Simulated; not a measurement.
# Nb2Nd2O8, PBE +U: a self-consistent calculation at fixed positions

Program: an electronic-structure code (development build), plane waves with its own PAW datasets. The cell is strained, with displaced atoms. It was generated, and needn't be a real material.

## Input

Lengths are in Å, energies in eV and positions fractional. Keys for the starting density, mixing and convergence are left out.

```yaml
crystal:
  lattice:
    - [-5.659357, 0.182864, -0.015736]
    - [2.720815, -2.485852, 5.499821]
    - [0.25018, 5.329595, 0.247117]
  atoms:
    - { symbol: Nb, position: [0.904307, 0.307394, 0.150671], spin: 1.0 }
    - { symbol: Nb, position: [0.102198, 0.689814, 0.860585], spin: -1.0 }
    - { symbol: Nd, position: [0.409776, 0.250231, 0.602079], spin: -3.0 }
    - { symbol: Nd, position: [0.623517, 0.759876, 0.38431], spin: 3.0 }
    - { symbol: O, position: [0.930156, 0.095482, 0.305695] }
    - { symbol: O, position: [0.639853, 0.074067, 0.820766] }
    - { symbol: O, position: [0.061918, 0.910803, 0.715737] }
    - { symbol: O, position: [0.352483, 0.912552, 0.227531] }
    - { symbol: O, position: [0.754414, 0.445268, 0.423737] }
    - { symbol: O, position: [0.229533, 0.464162, 0.019462] }
    - { symbol: O, position: [0.295986, 0.561273, 0.558429] }
    - { symbol: O, position: [0.767573, 0.568801, 0.983926] }
kpoints:
  mp_grid: { grid: [4, 3, 4], shift: [0.0, 0.5, 0.0] }
magnetization:
  spin_polarized: true
scf:
  occupations: { method: fermi_dirac, width: 0.0105 }
hamiltonian:
  pseudopotentials: { kind: paw }
  xc: pbe
  hubbard:
    sites: [{ species: Nd, l: f, u_eff: 5.79 }]
    projectors: all-electron-ortho-atomic
basis:
  ecutwfc: 420
```

## Result

- Free energy: -28319.5941 eV per cell, -2359.9662 eV per atom (its zero depends on the PAW datasets)
- Energy extrapolated to zero smearing: -28319.5941 eV per cell
- Valence electrons: 102
- k-points at the start of the run: 26
- Spin: collinear
- Total spin moment of the cell: about 0.0 μB

Electrons near each atom are the smooth valence density's integral over a sphere (radii in Å: Nb 1.40, Nd 1.40, O 0.95). The spheres may overlap, only waves up to 11 Å⁻¹ are summed, and the values aren't ionic charges. The spin moments are the program's own, from other spheres that don't overlap.

| Atom | Electrons | Spin moment, μB |
|---|---|---|
| Nb 1 | 11.94 | 0.00 |
| Nb 2 | 11.51 | 0.00 |
| Nd 3 | 11.41 | -2.85 |
| Nd 4 | 11.49 | 2.83 |
| O 5 | 5.71 | 0.00 |
| O 6 | 5.64 | 0.00 |
| O 7 | 5.64 | 0.00 |
| O 8 | 5.65 | 0.00 |
| O 9 | 5.79 | 0.00 |
| O 10 | 5.72 | 0.00 |
| O 11 | 5.71 | 0.00 |
| O 12 | 5.71 | 0.00 |

Long-wave Fourier components of the smooth valence density, as its integral over the cell times exp(-iG·r), in electrons:

| h k l | d, Å | Re | Im |
|---|---|---|---|
| 0 1 0 | 5.597 | -8.44 | 1.50 |
| 1 -1 0 | 5.058 | -8.65 | 0.73 |
| 1 0 0 | 5.047 | 3.19 | 1.64 |
| 0 0 1 | 4.988 | -2.77 | -2.06 |
| 0 1 -1 | 4.636 | -1.03 | 1.11 |
| 1 0 -1 | 3.904 | 2.95 | 0.65 |
| 1 -1 1 | 3.848 | 0.97 | 1.52 |
| 1 -1 -1 | 3.314 | -29.4 | -0.44 |
| 1 0 1 | 3.274 | 25.7 | -1.08 |
| 0 1 1 | 3.199 | -7.73 | 1.55 |
| 1 -2 0 | 3.119 | -0.45 | -1.54 |
| 1 1 0 | 3.112 | 2.81 | 0.69 |
| 1 1 -1 | 3.100 | 27.2 | 0.23 |
| 1 -2 1 | 3.077 | -25.4 | 0.11 |

This state isn't known to be the ground state. An open f shell has many self-consistent states, and a run often ends in a higher one.
